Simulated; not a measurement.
# Ti2As2, r2SCAN +U: a self-consistent calculation at fixed positions

Program: an electronic-structure code (development build), plane waves with its own PAW datasets. The cell is a known structure type with other elements put in, at an estimated volume. It was generated, and needn't be a real material.

## Input

Lengths are in Å, energies in eV and positions fractional. Keys for the starting density, mixing and convergence are left out.

```yaml
crystal:
  lattice:
    - [5.16592339, 2.5829617, 2.5829617]
    - [2.5829617, 5.16592339, 2.5829617]
    - [2.5829617, 2.5829617, 5.16592339]
  symmetry: { detect: false, time_reversal: true }
  atoms:
    - { symbol: Ti, position: [0.0, 0.0, 0.0], spin: 1.0 }
    - { symbol: Ti, position: [0.5, 0.5, 0.5], spin: -1.0 }
    - { symbol: As, position: [0.25, 0.25, 0.25] }
    - { symbol: As, position: [0.75, 0.75, 0.75] }
kpoints:
  mp_grid: { grid: [6, 6, 6], shift: [0.0, 0.0, 0.0] }
magnetization:
  spin_polarized: true
scf:
  occupations: { method: fermi_dirac, width: 0.0133 }
hamiltonian:
  pseudopotentials: { kind: paw }
  xc: r2scan
  hubbard:
    projectors: all-electron-ortho-atomic
    sites: [{ species: Ti, l: d, u_eff: 6.76 }]
basis:
  ecutwfc: 500
```

## Result

- Free energy: -14732.0479 eV per cell, -3683.0120 eV per atom (its zero depends on the PAW datasets)
- Energy extrapolated to zero smearing: -14732.0477 eV per cell
- Valence electrons: 54
- k-points at the start of the run: 112
- Spin: collinear
- Total spin moment of the cell: about 0.0 μB

Electrons near each atom are the smooth valence density's integral over a sphere (radii in Å: Ti 1.40, As 1.40). The spheres may overlap, only waves up to 11 Å⁻¹ are summed, and the values aren't ionic charges. The spin moments are the program's own, from other spheres that don't overlap.

| Atom | Electrons | Spin moment, μB |
|---|---|---|
| Ti 1 | 10.89 | 1.20 |
| Ti 2 | 10.89 | -1.18 |
| As 3 | 14.60 | 0.00 |
| As 4 | 14.60 | 0.00 |

Long-wave Fourier components of the smooth valence density, as the integral over the cell of the density times exp(-iG·r), in electrons:

| h k l | d, Å | Re | Im |
|---|---|---|---|
| 0 0 1 | 3.115 | -0.07 | 0.00 |
| 1 0 0 | 3.115 | 0.08 | 0.00 |
| 2 2 2 | 2.982 | -5.90 | 0.00 |
| 0 1 1 | 2.982 | -5.92 | 0.00 |
| 1 0 1 | 2.982 | -5.89 | 0.00 |
| 1 1 0 | 2.982 | -5.92 | 0.00 |
| 1 1 2 | 2.583 | 31.0 | 0.00 |
| 2 1 1 | 2.583 | 31.0 | 0.00 |
| 1 2 1 | 2.583 | 30.8 | 0.00 |
| 3 2 2 | 1.988 | 0.19 | 0.00 |
| 2 2 3 | 1.988 | -0.18 | 0.00 |
| 3 2 3 | 1.826 | 21.5 | 0.00 |
| 2 3 3 | 1.826 | 21.4 | 0.00 |
| 3 3 2 | 1.826 | 21.4 | 0.00 |

This state isn't known to be the ground state.
